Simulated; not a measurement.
# Sb4Ni2Y2, PBE: a self-consistent calculation at fixed positions

Program: an electronic-structure code (development build), plane waves with its own PAW datasets. The cell is a known structure type with other elements put in, then strained and with its atoms displaced. It was generated, and needn't be a real material.

## Input

Lengths are in Å, energies in eV and positions fractional. Keys for the starting density, mixing and convergence are left out.

```yaml
crystal:
  lattice:
    - [4.497932, -0.024603, 0.031953]
    - [2.278894, -5.435827, 0.024937]
    - [-0.051205, 0.011805, -7.166232]
  atoms:
    - { symbol: Sb, position: [0.36263, 0.297411, 0.947132] }
    - { symbol: Sb, position: [0.644324, 0.723597, 0.4585] }
    - { symbol: Sb, position: [0.679853, 0.689168, 0.059849] }
    - { symbol: Sb, position: [0.343045, 0.266612, 0.565113] }
    - { symbol: Ni, position: [0.787728, 0.424967, 0.754705] }
    - { symbol: Ni, position: [0.198059, 0.5909, 0.259371] }
    - { symbol: "Y", position: [0.09753, 0.842785, 0.751863] }
    - { symbol: "Y", position: [0.905148, 0.169181, 0.261643] }
kpoints:
  mp_grid: { grid: [4, 4, 3], shift: [0.5, 0.0, 0.0] }
magnetization:
  spin_polarized: false
scf:
  occupations: { method: fermi_dirac }
  lower_state_search: "off"
hamiltonian:
  pseudopotentials: { kind: paw }
  xc: pbe
basis:
  ecutwfc: 420
```

## Result

- Free energy: -45317.5009 eV per cell, -5664.6876 eV per atom (its zero depends on the PAW datasets)
- Energy extrapolated to zero smearing: -45317.4023 eV per cell
- Valence electrons: 118
- k-points at the start of the run: 24
- Spin: not polarised

Electrons near each atom are the smooth valence density's integral over a sphere (radii in Å: Sb 1.40, Ni 1.38, Y 1.40). The spheres may overlap, only waves up to 11 Å⁻¹ are summed, and the values aren't ionic charges.

| Atom | Electrons |
|---|---|
| Sb 1 | 13.23 |
| Sb 2 | 13.23 |
| Sb 3 | 13.24 |
| Sb 4 | 13.22 |
| Ni 5 | 17.66 |
| Ni 6 | 17.59 |
| Y 7 | 8.87 |
| Y 8 | 8.87 |

Long-wave Fourier components of the smooth valence density, as its integral over the cell times exp(-iG·r), in electrons:

| h k l | d, Å | Re | Im |
|---|---|---|---|
| 0 0 1 | 7.166 | -1.17 | 1.36 |
| 0 1 0 | 5.423 | -31.4 | 0.66 |
| 0 1 -1 | 4.331 | -21.8 | -1.26 |
| 0 1 1 | 4.318 | 13.6 | -0.90 |
| 1 1 0 | 4.171 | -9.22 | -0.55 |
| 1 0 0 | 4.138 | -4.61 | 1.38 |
| 1 1 -1 | 3.627 | -11.6 | 1.97 |
| 1 0 -1 | 3.602 | 10.2 | 4.75 |
| 0 0 2 | 3.583 | -10.6 | 0.63 |
| 1 1 1 | 3.582 | 15.3 | 0.99 |
| 1 0 1 | 3.565 | -9.43 | -0.24 |
| 0 1 -2 | 2.994 | 11.8 | 0.94 |
| 0 1 2 | 2.985 | 12.0 | -1.14 |
| 1 2 0 | 2.833 | 12.0 | 1.47 |

This state isn't known to be the ground state.
